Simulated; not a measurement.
# Ca2Sb2Cu2, PBE: a self-consistent calculation at fixed positions

Program: an electronic-structure code (development build), plane waves with its own PAW datasets. The cell is a slab in vacuum. It was generated, and needn't be a real material.

## Input

Lengths are in Å, energies in eV and positions fractional. Keys for the starting density, mixing and convergence are left out.

```yaml
crystal:
  lattice:
    - [8.268726, 0.0, 0.0]
    - [0.097321, 4.597512, 0.0]
    - [0.0, 0.0, 19.76672507]
  atoms:
    - { symbol: Ca, position: [0.990183, 0.928127, 0.43340899] }
    - { symbol: Ca, position: [0.487751, 0.917149, 0.43001559] }
    - { symbol: Sb, position: [0.748018, 0.938411, 0.56998441] }
    - { symbol: Sb, position: [0.23534, 0.406979, 0.51086649] }
    - { symbol: Cu, position: [0.264751, 0.943296, 0.56176917] }
    - { symbol: Cu, position: [0.746513, 0.381762, 0.48812226] }
kpoints:
  mp_grid: { grid: [2, 4, 1], shift: [0.5, 0.5, 0.0] }
magnetization:
  spin_polarized: false
scf:
  occupations: { method: fermi_dirac, width: 0.0421 }
  lower_state_search: "off"
hamiltonian:
  pseudopotentials: { kind: paw }
  xc: pbe
efield:
  axis: 3
  dipole_correction: true
basis:
  ecutwfc: 420
```

## Result

- Free energy: -29850.9037 eV per cell, -4975.1506 eV per atom (its zero depends on the PAW datasets)
- Energy extrapolated to zero smearing: -29850.8772 eV per cell
- Valence electrons: 88
- k-points at the start of the run: 4
- Spin: not polarised

Electrons near each atom are the smooth valence density's integral over a sphere (radii in Å: Ca 1.40, Sb 1.40, Cu 1.40). The spheres may overlap, only waves up to 11 Å⁻¹ are summed, and the values aren't ionic charges.

| Atom | Electrons |
|---|---|
| Ca 1 | 8.30 |
| Ca 2 | 8.29 |
| Sb 3 | 12.95 |
| Sb 4 | 13.13 |
| Cu 5 | 18.34 |
| Cu 6 | 18.23 |

Long-wave Fourier components of the smooth valence density, as its integral over the cell times exp(-iG·r), in electrons:

| h k l | d, Å | Re | Im |
|---|---|---|---|
| 0 0 1 | 19.767 | -82.2 | 5.00 |
| 0 0 2 | 9.883 | 66.7 | -9.18 |
| 1 0 0 | 8.267 | -0.97 | 0.08 |
| 1 0 1 | 7.627 | 4.00 | -0.52 |
| 1 0 -1 | 7.627 | -2.49 | 0.33 |
| 0 0 3 | 6.589 | -45.8 | 11.7 |
| 1 0 2 | 6.341 | -6.80 | 1.13 |
| 1 0 -2 | 6.341 | 6.42 | -0.52 |
| 1 0 3 | 5.152 | 9.47 | -2.23 |
| 1 0 -3 | 5.152 | -10.6 | 0.10 |
| 0 0 4 | 4.942 | 24.2 | -11.9 |
| 0 1 0 | 4.598 | 17.0 | -0.96 |
| 0 1 1 | 4.478 | -15.4 | 7.84 |
| 0 1 -1 | 4.478 | -11.9 | -3.18 |

This state isn't known to be the ground state.
